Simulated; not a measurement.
# Nb2P2S2, PBE: a self-consistent calculation at fixed positions

Program: an electronic-structure code (development build), plane waves with its own PAW datasets. The cell is strained, with displaced atoms. It was generated, and needn't be a real material.

## Input

Lengths are in Å, energies in eV and positions fractional. Keys for the starting density, mixing and convergence are left out.

```yaml
crystal:
  lattice:
    - [-0.008509, 0.027781, 4.714662]
    - [3.418256, -0.013464, -0.006191]
    - [1.690121, 5.951425, -2.325501]
  atoms:
    - { symbol: Nb, position: [0.578049, 0.891092, 0.227634], spin: 1, spin_axis: [-0.82447, -0.56361, -0.05088] }
    - { symbol: Nb, position: [0.365136, 0.179415, 0.748003], spin: 1, spin_axis: [-0.8901, 0.2997, -0.34338] }
    - { symbol: P, position: [0.225092, 0.476785, 0.001222] }
    - { symbol: P, position: [0.763752, 0.502209, 0.978101] }
    - { symbol: S, position: [0.231236, 0.751825, 0.421179] }
    - { symbol: S, position: [0.794012, 0.200857, 0.571779] }
kpoints:
  mp_grid: { grid: [4, 6, 3], shift: [0.5, 0.0, 0.5] }
magnetization:
  noncollinear: true
  spin_orbit: false
scf:
  occupations: { method: fermi_dirac, width: 0.0488 }
hamiltonian:
  pseudopotentials: { kind: paw }
  xc: pbe
basis:
  ecutwfc: 420
```

## Result

- Free energy: -12424.1379 eV per cell, -2070.6896 eV per atom (its zero depends on the PAW datasets)
- Energy extrapolated to zero smearing: -12424.1267 eV per cell
- Valence electrons: 48
- k-points at the start of the run: 36
- Spin: spinor wavefunctions, with every site's spin moment under 0.01 μB

Electrons near each atom are the smooth valence density's integral over a sphere (radii in Å: Nb 1.40, P 1.39, S 1.32). The spheres may overlap, only waves up to 11 Å⁻¹ are summed, and the values aren't ionic charges.

| Atom | Electrons |
|---|---|
| Nb 1 | 11.53 |
| Nb 2 | 11.56 |
| P 3 | 5.16 |
| P 4 | 4.94 |
| S 5 | 5.51 |
| S 6 | 5.41 |

Long-wave Fourier components of the smooth valence density, as its integral over the cell times exp(-iG·r), in electrons:

| h k l | d, Å | Re | Im |
|---|---|---|---|
| 0 0 1 | 5.972 | 0.40 | 0.41 |
| 1 0 0 | 4.403 | -12.1 | -2.72 |
| 1 0 -1 | 4.368 | -9.01 | -1.54 |
| 0 1 0 | 3.293 | 5.68 | -2.19 |
| 0 1 1 | 3.280 | 9.79 | -2.08 |
| 1 0 1 | 3.059 | 4.19 | 2.14 |
| 1 0 -2 | 3.024 | 6.74 | 0.61 |
| 0 0 2 | 2.986 | -6.61 | -1.45 |
| 1 -1 -1 | 2.772 | -7.62 | -5.08 |
| 1 1 0 | 2.763 | -8.02 | 0.79 |
| 0 1 -1 | 2.603 | -12.7 | 2.17 |
| 0 1 2 | 2.583 | -10.6 | -0.58 |
| 1 -1 0 | 2.527 | -3.40 | 0.79 |
| 1 1 1 | 2.508 | -6.70 | -0.40 |

This state isn't known to be the ground state.
